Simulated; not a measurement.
# AuI2, PBEsol with spin-orbit coupling: a self-consistent calculation at fixed positions

Program: an electronic-structure code (development build), plane waves with its own PAW datasets. The cell is a known structure type with other elements put in, at an estimated volume. It was generated, and needn't be a real material.

## Input

Lengths are in Å, energies in eV and positions fractional. Keys for the starting density, mixing and convergence are left out.

```yaml
crystal:
  lattice:
    - [0.0, 3.660545, 3.660545]
    - [3.660545, 0.0, 3.660545]
    - [3.660545, 3.660545, 0.0]
  atoms:
    - { symbol: Au, position: [0.0, 0.0, 0.0] }
    - { symbol: I, position: [0.25, 0.25, 0.25] }
    - { symbol: I, position: [0.75, 0.75, 0.75] }
kpoints:
  mp_grid: { grid: [4, 4, 4], shift: [0.0, 0.0, 0.0] }
magnetization:
  noncollinear: true
  spin_orbit: true
scf:
  occupations: { method: gaussian, width: 0.0644 }
hamiltonian:
  pseudopotentials: { kind: paw_fr }
  xc: pbesol
basis:
  ecutwfc: 420
```

## Result

- Free energy: -27913.0855 eV per cell, -9304.3618 eV per atom (its zero depends on the PAW datasets)
- Energy extrapolated to zero smearing: -27913.0758 eV per cell
- Valence electrons: 53
- k-points at the start of the run: 8
- Spin: spinor wavefunctions, with every site's spin moment under 0.01 μB

Electrons near each atom are the smooth valence density's integral over a sphere (radii in Å: Au 1.40, I 1.40). The spheres may overlap, only waves up to 11 Å⁻¹ are summed, and the values aren't ionic charges.

| Atom | Electrons |
|---|---|
| Au 1 | 17.57 |
| I 2 | 14.95 |
| I 3 | 14.95 |

Long-wave Fourier components of the smooth valence density, as its integral over the cell times exp(-iG·r), in electrons:

| h k l | d, Å | Re | Im |
|---|---|---|---|
| 0 0 1 | 4.227 | 14.7 | 0.00 |
| 0 1 0 | 4.227 | 14.7 | 0.00 |
| 1 0 0 | 4.227 | 14.7 | 0.00 |
| 1 1 1 | 4.227 | 14.7 | 0.00 |
| 0 1 1 | 3.660 | -9.85 | 0.00 |
| 1 0 1 | 3.660 | -9.85 | 0.00 |
| 1 1 0 | 3.660 | -9.85 | 0.00 |
| 0 1 -1 | 2.588 | 27.6 | 0.00 |
| 1 0 -1 | 2.588 | 27.6 | 0.00 |
| 1 1 2 | 2.588 | 27.6 | 0.00 |
| 1 2 1 | 2.588 | 27.6 | 0.00 |
| 1 -1 0 | 2.588 | 27.6 | 0.00 |
| 2 1 1 | 2.588 | 27.6 | 0.00 |
| 0 1 2 | 2.207 | 8.23 | 0.00 |

This state isn't known to be the ground state.
